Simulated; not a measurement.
# Nd2Sc4As4, PBE: a self-consistent calculation at fixed positions

Program: an electronic-structure code (development build), plane waves with its own PAW datasets. The cell is a known structure type with other elements put in, at an estimated volume. It was generated, and needn't be a real material.

## Input

Lengths are in Å, energies in eV and positions fractional. Keys for the starting density, mixing and convergence are left out.

```yaml
crystal:
  lattice:
    - [4.03068949, 4.03068949, 0.0]
    - [-4.03068949, 4.03068949, 0.0]
    - [2.01534474, 2.01534474, -6.25555553]
  atoms:
    - { symbol: Nd, position: [0.0, 0.0, 0.0], spin: 3.0 }
    - { symbol: Nd, position: [0.5, 0.5, 0.0], spin: 3.0 }
    - { symbol: Sc, position: [0.0, 0.25, 0.5] }
    - { symbol: Sc, position: [0.5, 0.75, 0.5] }
    - { symbol: Sc, position: [0.0, 0.75, 0.5] }
    - { symbol: Sc, position: [0.5, 0.25, 0.5] }
    - { symbol: As, position: [0.3625, 0.0, 0.275] }
    - { symbol: As, position: [0.8625, 0.5, 0.275] }
    - { symbol: As, position: [0.1375, 0.5, 0.725] }
    - { symbol: As, position: [0.6375, 0.0, 0.725] }
kpoints:
  mp_grid: { grid: [4, 3, 3], shift: [0.5, 0.0, 0.5] }
magnetization:
  spin_polarized: true
scf:
  occupations: { method: fermi_dirac, width: 0.105 }
hamiltonian:
  pseudopotentials: { kind: paw }
  xc: pbe
basis:
  ecutwfc: 420
```

## Result

- Free energy: -42636.3679 eV per cell, -4263.6368 eV per atom (its zero depends on the PAW datasets)
- Energy extrapolated to zero smearing: -42636.0849 eV per cell
- Valence electrons: 132
- k-points at the start of the run: 18 (the crystal's symmetry wasn't imposed)
- Spin: collinear
- Total spin moment of the cell: about 8.1 μB

Electrons near each atom are the smooth valence density's integral over a sphere (radii in Å: Nd 1.40, Sc 1.40, As 1.40). The spheres may overlap, only waves up to 11 Å⁻¹ are summed, and the values aren't ionic charges. The spin moments are the program's own, from other spheres that don't overlap.

| Atom | Electrons | Spin moment, μB |
|---|---|---|
| Nd 1 | 11.52 | 3.54 |
| Nd 2 | 11.52 | 3.54 |
| Sc 3 | 10.22 | 0.06 |
| Sc 4 | 10.22 | 0.06 |
| Sc 5 | 10.22 | 0.06 |
| Sc 6 | 10.22 | 0.06 |
| As 7 | 14.53 | -0.02 |
| As 8 | 14.53 | -0.02 |
| As 9 | 14.53 | -0.02 |
| As 10 | 14.53 | -0.02 |

Long-wave Fourier components of the smooth valence density, as its integral over the cell times exp(-iG·r), in electrons:

| h k l | d, Å | Re | Im |
|---|---|---|---|
| 0 0 1 | 6.256 | -23.7 | 0.00 |
| 1 1 0 | 3.837 | -13.1 | 0.00 |
| 1 -1 0 | 3.837 | -13.1 | 0.00 |
| 1 1 1 | 3.837 | -13.1 | 0.00 |
| 1 -1 1 | 3.837 | -13.1 | 0.00 |
| 0 0 2 | 3.128 | 0.68 | 0.00 |
| 1 1 -1 | 2.898 | 46.4 | 0.00 |
| 1 -1 -1 | 2.898 | 46.4 | 0.00 |
| 1 1 2 | 2.898 | 46.4 | 0.00 |
| 1 -1 2 | 2.898 | 46.4 | 0.00 |
| 0 2 0 | 2.850 | 27.2 | 0.00 |
| 2 0 1 | 2.850 | 27.2 | 0.00 |
| 2 0 0 | 2.594 | 27.4 | 0.00 |
| 0 2 1 | 2.594 | 27.4 | 0.00 |

This state isn't known to be the ground state. An open f shell has many self-consistent states, and a run often ends in a higher one.
